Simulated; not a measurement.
# S11NaZr2Ag, r2SCAN: a self-consistent calculation at fixed positions

Program: an electronic-structure code (development build), plane waves with its own PAW datasets. The cell is a known structure type with other elements put in, at an estimated volume, with no exact symmetry. It was generated, and needn't be a real material.

## Input

Lengths are in Å, energies in eV and positions fractional. Keys for the starting density, mixing and convergence are left out.

```yaml
crystal:
  lattice:
    - [9.40850813, -0.00626973, -0.05601469]
    - [-0.79626333, 6.74001954, 0.08210124]
    - [-2.61933541, -2.17128784, 6.1393353]
  atoms:
    - { symbol: S, position: [0.34952, 0.736671, 0.609672] }
    - { symbol: S, position: [0.652499, 0.269076, 0.401714] }
    - { symbol: S, position: [0.012518, 0.328467, 0.341291] }
    - { symbol: S, position: [0.994376, 0.674981, 0.664591] }
    - { symbol: Na, position: [0.997755, 0.990879, 0.001847] }
    - { symbol: S, position: [0.502256, 0.502521, 0.991785] }
    - { symbol: S, position: [0.320015, 0.222504, 0.527281] }
    - { symbol: S, position: [0.68311, 0.786467, 0.469203] }
    - { symbol: Zr, position: [0.233143, 0.513991, 0.744988] }
    - { symbol: Zr, position: [0.762137, 0.5103, 0.270197] }
    - { symbol: S, position: [0.114406, 0.254745, 0.84967] }
    - { symbol: S, position: [0.887684, 0.719999, 0.149727] }
    - { symbol: S, position: [0.721326, 0.204679, 0.941118] }
    - { symbol: S, position: [0.294032, 0.801546, 0.066045] }
    - { symbol: Ag, position: [0.505181, 0.995913, 0.495851] }
kpoints:
  mp_grid: { grid: [2, 3, 3], shift: [0.0, 0.0, 0.5] }
magnetization:
  spin_polarized: false
scf:
  occupations: { method: fermi_dirac }
  lower_state_search: "off"
hamiltonian:
  pseudopotentials: { kind: paw }
  xc: r2scan
basis:
  ecutwfc: 500
```

## Result

- Free energy: -27446.0201 eV per cell, -1829.7347 eV per atom (its zero depends on the PAW datasets)
- Energy extrapolated to zero smearing: -27445.7298 eV per cell
- Valence electrons: 118
- k-points at the start of the run: 10
- Spin: not polarised

Electrons near each atom are the smooth valence density's integral over a sphere (radii in Å: S 1.32, Na 1.40, Zr 1.40, Ag 1.40). The spheres may overlap, only waves up to 11 Å⁻¹ are summed, and the values aren't ionic charges.

| Atom | Electrons |
|---|---|
| S 1 | 5.15 |
| S 2 | 5.14 |
| S 3 | 5.09 |
| S 4 | 5.17 |
| Na 5 | 8.33 |
| S 6 | 5.15 |
| S 7 | 5.05 |
| S 8 | 5.21 |
| Zr 9 | 10.35 |
| Zr 10 | 10.40 |
| S 11 | 5.12 |
| S 12 | 5.23 |
| S 13 | 5.01 |
| S 14 | 5.12 |
| Ag 15 | 18.03 |

Long-wave Fourier components of the smooth valence density, as its integral over the cell times exp(-iG·r), in electrons:

| h k l | d, Å | Re | Im |
|---|---|---|---|
| 1 0 0 | 8.459 | -7.00 | 0.72 |
| 1 0 -1 | 6.442 | -1.47 | -1.84 |
| 0 1 0 | 6.377 | -1.27 | 2.38 |
| 0 0 1 | 6.148 | -13.2 | -0.13 |
| 1 -1 0 | 5.801 | -13.4 | 0.35 |
| 0 1 -1 | 5.381 | -8.19 | 0.49 |
| 1 1 -1 | 4.937 | 54.0 | -2.17 |
| 1 1 0 | 4.593 | -9.27 | -0.05 |
| 2 0 -1 | 4.486 | -9.84 | 2.00 |
| 2 0 0 | 4.229 | 4.91 | -0.89 |
| 1 -1 1 | 4.226 | 4.50 | -1.23 |
| 1 -1 -1 | 4.213 | 39.4 | 0.18 |
| 1 0 1 | 4.197 | 44.8 | -0.58 |
| 2 -1 0 | 3.990 | 39.6 | -0.56 |

This state isn't known to be the ground state.
